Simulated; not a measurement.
# Te4In4Br4, r2SCAN: a self-consistent calculation at fixed positions

Program: an electronic-structure code (development build), plane waves with its own PAW datasets. The cell is strained, with displaced atoms. It was generated, and needn't be a real material.

## Input

Lengths are in Å, energies in eV and positions fractional. Keys for the starting density, mixing and convergence are left out.

```yaml
crystal:
  lattice:
    - [7.119022, 0.198966, 0.156579]
    - [0.205111, 7.55684, -0.105865]
    - [3.531455, -0.008996, 7.531214]
  atoms:
    - { symbol: Te, position: [0.752326, 0.118673, 0.453477] }
    - { symbol: Te, position: [0.740407, 0.623434, 0.039089] }
    - { symbol: Te, position: [0.238753, 0.87004, 0.551348] }
    - { symbol: Te, position: [0.278654, 0.369097, 0.953669] }
    - { symbol: In, position: [0.883509, 0.267412, 0.125688] }
    - { symbol: In, position: [0.64995, 0.789841, 0.382993] }
    - { symbol: In, position: [0.129805, 0.703554, 0.884952] }
    - { symbol: In, position: [0.341379, 0.219697, 0.617843] }
    - { symbol: Br, position: [0.749852, 0.091962, 0.893716] }
    - { symbol: Br, position: [0.70679, 0.602961, 0.605226] }
    - { symbol: Br, position: [0.232959, 0.921208, 0.105019] }
    - { symbol: Br, position: [0.278308, 0.40515, 0.393087] }
kpoints:
  mp_grid: { grid: [3, 3, 3], shift: [0.0, 0.5, 0.5] }
magnetization:
  spin_polarized: false
scf:
  occupations: { method: gaussian, width: 0.0427 }
  lower_state_search: "off"
hamiltonian:
  pseudopotentials: { kind: paw }
  xc: r2scan
basis:
  ecutwfc: 500
```

## Result

- Free energy: -61605.0436 eV per cell, -5133.7536 eV per atom (its zero depends on the PAW datasets)
- Energy extrapolated to zero smearing: -61605.0436 eV per cell
- Valence electrons: 144
- k-points at the start of the run: 14
- Spin: not polarised

Electrons near each atom are the smooth valence density's integral over a sphere (radii in Å: Te 1.40, In 1.40, Br 1.40). The spheres may overlap, only waves up to 11 Å⁻¹ are summed, and the values aren't ionic charges.

| Atom | Electrons |
|---|---|
| Te 1 | 14.19 |
| Te 2 | 14.14 |
| Te 3 | 14.15 |
| Te 4 | 14.13 |
| In 5 | 11.35 |
| In 6 | 11.50 |
| In 7 | 11.41 |
| In 8 | 11.44 |
| Br 9 | 6.03 |
| Br 10 | 6.12 |
| Br 11 | 6.04 |
| Br 12 | 6.09 |

Long-wave Fourier components of the smooth valence density, as the integral over the cell of the density times exp(-iG·r), in electrons:

| h k l | d, Å | Re | Im |
|---|---|---|---|
| 0 1 0 | 7.546 | 1.47 | -0.46 |
| 0 0 1 | 7.449 | 0.07 | 0.53 |
| 1 0 1 | 6.467 | 43.7 | -1.79 |
| 1 0 0 | 6.370 | -0.81 | -0.83 |
| 0 1 -1 | 5.382 | -26.6 | 0.69 |
| 0 1 1 | 5.224 | -29.1 | -2.81 |
| 1 1 0 | 5.024 | -3.51 | 2.34 |
| 1 1 1 | 5.004 | -20.2 | -0.17 |
| 1 -1 1 | 4.822 | 21.7 | -1.77 |
| 1 -1 0 | 4.725 | 2.88 | 1.51 |
| 1 0 2 | 4.109 | -6.34 | -2.01 |
| 1 0 -1 | 4.035 | -6.08 | 0.88 |
| 0 2 0 | 3.773 | -26.2 | -2.45 |
| 0 0 2 | 3.725 | 43.8 | 0.29 |

This state isn't known to be the ground state.
